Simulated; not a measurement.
# O6Ti2La2, r2SCAN: a self-consistent calculation at fixed positions

Program: an electronic-structure code (development build), plane waves with its own PAW datasets. The cell matches entry 4124868 of the Crystallography Open Database, at 0.984 times its volume per atom.

## Input

Lengths are in Å, energies in eV and positions fractional. Keys for the starting density, mixing and convergence are left out.

```yaml
crystal:
  lattice:
    - [7.79707578, 0.0, 0.0]
    - [0.0, 3.89853789, 0.0]
    - [0.0, 0.0, 3.89853789]
  atoms:
    - { symbol: O, position: [0.25, 0.5, 0.0] }
    - { symbol: O, position: [0.75, 0.5, 0.0] }
    - { symbol: O, position: [0.0, 0.5, 0.5] }
    - { symbol: O, position: [0.5, 0.5, 0.5] }
    - { symbol: O, position: [0.25, 0.0, 0.5] }
    - { symbol: O, position: [0.75, 0.0, 0.5] }
    - { symbol: Ti, position: [0.25, 0.5, 0.5], spin: 1.0 }
    - { symbol: Ti, position: [0.75, 0.5, 0.5], spin: -1.0 }
    - { symbol: La, position: [0.0, 0.0, 0.0] }
    - { symbol: La, position: [0.5, 0.0, 0.0] }
kpoints:
  mp_grid: { grid: [3, 5, 5], shift: [0.0, 0.0, 0.0] }
magnetization:
  spin_polarized: true
scf:
  occupations: { method: fermi_dirac }
hamiltonian:
  pseudopotentials: { kind: paw }
  xc: r2scan
basis:
  ecutwfc: 500
```

## Result

- Free energy: -20968.7764 eV per cell, -2096.8776 eV per atom (its zero depends on the PAW datasets)
- Energy extrapolated to zero smearing: -20968.7089 eV per cell
- Valence electrons: 82
- k-points at the start of the run: 12
- Spin: collinear
- Total spin moment of the cell: about -1.0 μB

Electrons near each atom are the smooth valence density's integral over a sphere (radii in Å: O 0.95, Ti 1.40, La 1.40). The spheres may overlap, only waves up to 11 Å⁻¹ are summed, and the values aren't ionic charges. The spin moments are the program's own, from other spheres that don't overlap.

| Atom | Electrons | Spin moment, μB |
|---|---|---|
| O 1 | 5.80 | 0.00 |
| O 2 | 5.80 | 0.00 |
| O 3 | 5.80 | 0.01 |
| O 4 | 5.80 | 0.01 |
| O 5 | 5.80 | 0.00 |
| O 6 | 5.80 | 0.00 |
| Ti 7 | 12.27 | -0.27 |
| Ti 8 | 12.27 | -0.27 |
| La 9 | 8.14 | -0.06 |
| La 10 | 8.14 | -0.06 |

Long-wave Fourier components of the smooth valence density, as its integral over the cell times exp(-iG·r), in electrons:

| h k l | d, Å | Re | Im |
|---|---|---|---|
| 0 0 1 | 3.898 | -16.1 | 0.00 |
| 0 1 0 | 3.898 | -16.1 | 0.00 |
| 2 0 0 | 3.898 | -16.1 | 0.00 |
| 0 1 1 | 2.757 | 11.8 | 0.00 |
| 0 1 -1 | 2.757 | 11.8 | 0.00 |
| 2 0 1 | 2.757 | 11.8 | 0.00 |
| 2 0 -1 | 2.757 | 11.8 | 0.00 |
| 2 1 0 | 2.757 | 11.8 | 0.00 |
| 2 -1 0 | 2.757 | 11.8 | 0.00 |
| 2 1 1 | 2.251 | 14.5 | 0.00 |
| 2 1 -1 | 2.251 | 14.5 | 0.00 |
| 2 -1 1 | 2.251 | 14.5 | 0.00 |
| 2 -1 -1 | 2.251 | 14.5 | 0.00 |
| 0 0 2 | 1.949 | 29.5 | 0.00 |

This state isn't known to be the ground state.
